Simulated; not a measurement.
# O6NbLaBa2, LDA: a self-consistent calculation at fixed positions

Program: an electronic-structure code (development build), plane waves with its own PAW datasets. The cell matches entry 1528503 of the Crystallography Open Database, at 1.028 times its volume per atom.

## Input

Lengths are in Å, energies in eV and positions fractional. Keys for the starting density, mixing and convergence are left out.

```yaml
crystal:
  lattice:
    - [3.074801, 3.074346, 4.342439]
    - [3.074801, -3.074346, 4.342439]
    - [3.127553, 3.074346, -4.342439]
  atoms:
    - { symbol: O, position: [0.28, 0.582, 0.302] }
    - { symbol: O, position: [0.72, 0.418, 0.698] }
    - { symbol: Nb, position: [0.5, 0.5, 0.0] }
    - { symbol: La, position: [0.0, 0.5, 0.5] }
    - { symbol: Ba, position: [0.7516, 0.9953, 0.2437] }
    - { symbol: Ba, position: [0.2484, 0.0047, 0.7563] }
    - { symbol: O, position: [0.271, 0.963, 0.192] }
    - { symbol: O, position: [0.229, 0.537, 0.808] }
    - { symbol: O, position: [0.729, 0.037, 0.808] }
    - { symbol: O, position: [0.771, 0.463, 0.192] }
kpoints:
  mp_grid: { grid: [4, 4, 4], shift: [0.0, 0.0, 0.0] }
magnetization:
  spin_polarized: false
scf:
  occupations: { method: fermi_dirac }
  lower_state_search: "off"
hamiltonian:
  pseudopotentials: { kind: paw }
  xc: lda
basis:
  ecutwfc: 420
```

## Result

- Free energy: -25424.6836 eV per cell, -2542.4684 eV per atom (its zero depends on the PAW datasets)
- Energy extrapolated to zero smearing: -25424.6836 eV per cell
- Valence electrons: 80
- k-points at the start of the run: 24
- Spin: not polarised

Electrons near each atom are the smooth valence density's integral over a sphere (radii in Å: O 0.95, Nb 1.40, La 1.40, Ba 1.40). The spheres may overlap, only waves up to 11 Å⁻¹ are summed, and the values aren't ionic charges.

| Atom | Electrons |
|---|---|
| O 1 | 5.66 |
| O 2 | 5.66 |
| Nb 3 | 11.89 |
| La 4 | 8.37 |
| Ba 5 | 7.34 |
| Ba 6 | 7.34 |
| O 7 | 5.65 |
| O 8 | 5.65 |
| O 9 | 5.65 |
| O 10 | 5.65 |

Long-wave Fourier components of the smooth valence density, as its integral over the cell times exp(-iG·r), in electrons:

| h k l | d, Å | Re | Im |
|---|---|---|---|
| 0 0 1 | 5.062 | 7.30 | 0.00 |
| 1 1 0 | 5.033 | 11.6 | 0.00 |
| 0 1 -1 | 5.018 | -4.34 | 0.00 |
| 1 0 0 | 5.018 | -4.34 | 0.00 |
| 0 1 0 | 4.367 | -13.5 | 0.00 |
| 1 0 1 | 4.367 | -13.5 | 0.00 |
| 1 1 -1 | 4.342 | 14.9 | 0.00 |
| 1 1 1 | 3.101 | 6.52 | 0.00 |
| 0 1 -2 | 3.086 | -9.13 | 0.00 |
| 1 0 -1 | 3.086 | -9.13 | 0.00 |
| 1 -1 1 | 3.074 | 8.95 | 0.00 |
| 1 2 -1 | 3.072 | -12.4 | 0.00 |
| 2 1 0 | 3.072 | -12.4 | 0.00 |
| 0 1 1 | 2.642 | 4.09 | 0.00 |

This state isn't known to be the ground state.
